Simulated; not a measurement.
# BaTiO3, r2SCAN: a self-consistent calculation at fixed positions

Program: an electronic-structure code (development build), plane waves with its own PAW datasets. The cell is strained, with displaced atoms. It was generated, and needn't be a real material.

## Input

Lengths are in Å, energies in eV and positions fractional. Keys for the starting density, mixing and convergence are left out.

```yaml
crystal:
  lattice:
    - [-3.950911, -0.016452, 0.025425]
    - [-0.029876, -2.861058, 2.858831]
    - [-0.006446, 2.854239, 2.852032]
  atoms:
    - { symbol: Ba, position: [0.994652, 0.070824, 0.017634] }
    - { symbol: Ti, position: [0.446415, 0.527449, 0.506331] }
    - { symbol: O, position: [0.946729, 0.538018, 0.546933] }
    - { symbol: O, position: [0.516849, 0.994786, 0.540818] }
    - { symbol: O, position: [0.546132, 0.518197, 0.023961] }
kpoints:
  mp_grid: { grid: [5, 5, 5], shift: [0.5, 0.0, 0.5] }
magnetization:
  spin_polarized: false
scf:
  occupations: { method: fermi_dirac, width: 0.0527 }
  lower_state_search: "off"
hamiltonian:
  pseudopotentials: { kind: paw }
  xc: r2scan
basis:
  ecutwfc: 500
```

## Result

- Free energy: -10182.7544 eV per cell, -2036.5509 eV per atom (its zero depends on the PAW datasets)
- Energy extrapolated to zero smearing: -10182.7544 eV per cell
- Valence electrons: 40
- k-points at the start of the run: 63
- Spin: not polarised

Electrons near each atom are the smooth valence density's integral over a sphere (radii in Å: Ba 1.40, Ti 1.40, O 0.95). The spheres may overlap, only waves up to 11 Å⁻¹ are summed, and the values aren't ionic charges.

| Atom | Electrons |
|---|---|
| Ba 1 | 7.46 |
| Ti 2 | 11.57 |
| O 3 | 5.74 |
| O 4 | 5.72 |
| O 5 | 5.72 |

Long-wave Fourier components of the smooth valence density, as its integral over the cell times exp(-iG·r), in electrons:

| h k l | d, Å | Re | Im |
|---|---|---|---|
| 0 1 0 | 4.044 | -8.72 | 1.21 |
| 0 0 1 | 4.035 | -8.20 | 1.80 |
| 1 0 0 | 3.951 | -8.08 | 1.10 |
| 0 1 -1 | 2.858 | 5.52 | -3.13 |
| 0 1 1 | 2.855 | 4.59 | -3.20 |
| 1 1 0 | 2.847 | 4.86 | -1.97 |
| 1 0 1 | 2.827 | 5.31 | 1.91 |
| 1 0 -1 | 2.818 | 5.74 | 1.61 |
| 1 -1 0 | 2.805 | 4.88 | 2.18 |
| 1 1 1 | 2.328 | 6.17 | -5.48 |
| 1 1 -1 | 2.325 | 6.75 | -0.52 |
| 1 -1 1 | 2.306 | 6.97 | -3.53 |
| 1 -1 -1 | 2.300 | 6.29 | 1.15 |
| 0 2 0 | 2.022 | 14.0 | -4.29 |

This state isn't known to be the ground state.
